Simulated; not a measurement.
# Cu2S4, a composed functional: a self-consistent calculation at fixed positions

Program: an electronic-structure code (development build), plane waves with its own PAW datasets. The cell is a known structure type with other elements put in, at an estimated volume. It was generated, and needn't be a real material.

## Input

Lengths are in Å, energies in eV and positions fractional. Keys for the starting density, mixing and convergence are left out.

```yaml
crystal:
  lattice:
    - [3.69715951, 0.0, 0.0]
    - [0.0, 3.69715951, 0.0]
    - [0.0, 0.0, 7.46558078]
  atoms:
    - { symbol: Cu, position: [0.0, 0.0, 0.018], spin: 1.0 }
    - { symbol: Cu, position: [0.5, 0.5, 0.482], spin: 1.0 }
    - { symbol: S, position: [0.0, 0.0, 0.385] }
    - { symbol: S, position: [0.5, 0.5, 0.115] }
    - { symbol: S, position: [0.5, 0.0, 0.75] }
    - { symbol: S, position: [0.0, 0.5, 0.75] }
kpoints:
  mp_grid: { grid: [5, 5, 3], shift: [0, 0, 0] }
magnetization:
  spin_polarized: true
scf:
  occupations: { method: fermi_dirac, width: 0.1182 }
hamiltonian:
  pseudopotentials: { kind: paw }
  xc:
    exchange: pbe
    correlation: pbe
    exx: { coeff: 0.204, omega: 0.263 }
basis:
  ecutwfc: 420
```

## Result

- Free energy: -16854.2422 eV per cell, -2809.0404 eV per atom (its zero depends on the PAW datasets)
- Energy extrapolated to zero smearing: -16854.1834 eV per cell
- Valence electrons: 62
- k-points at the start of the run: 12
- Spin: collinear
- Total spin moment of the cell: about 3.1 μB

Electrons near each atom are the smooth valence density's integral over a sphere (radii in Å: Cu 1.40, S 1.32). The spheres may overlap, only waves up to 11 Å⁻¹ are summed, and the values aren't ionic charges. The spin moments are the program's own, from other spheres that don't overlap.

| Atom | Electrons | Spin moment, μB |
|---|---|---|
| Cu 1 | 18.22 | 0.27 |
| Cu 2 | 18.22 | 0.27 |
| S 3 | 5.00 | 0.88 |
| S 4 | 5.00 | 0.88 |
| S 5 | 5.07 | 0.24 |
| S 6 | 5.07 | 0.24 |

Long-wave Fourier components of the smooth valence density, as its integral over the cell times exp(-iG·r), in electrons:

| h k l | d, Å | Re | Im |
|---|---|---|---|
| 0 0 1 | 7.466 | 0.00 | -0.67 |
| 0 0 2 | 3.733 | 24.9 | 0.00 |
| 0 1 1 | 3.313 | 25.6 | 0.00 |
| 0 1 -1 | 3.313 | 25.6 | 0.00 |
| 1 0 1 | 3.313 | 25.6 | 0.00 |
| 1 0 -1 | 3.313 | 25.6 | 0.00 |
| 0 1 2 | 2.627 | 0.00 | -2.26 |
| 0 1 -2 | 2.627 | 0.00 | 2.26 |
| 1 0 2 | 2.627 | 0.00 | -2.26 |
| 1 0 -2 | 2.627 | 0.00 | 2.26 |
| 1 1 0 | 2.614 | 27.1 | 0.00 |
| 1 -1 0 | 2.614 | 27.1 | 0.00 |
| 0 0 3 | 2.489 | 0.00 | -14.8 |
| 1 1 1 | 2.467 | 0.00 | -8.51 |

This state isn't known to be the ground state.
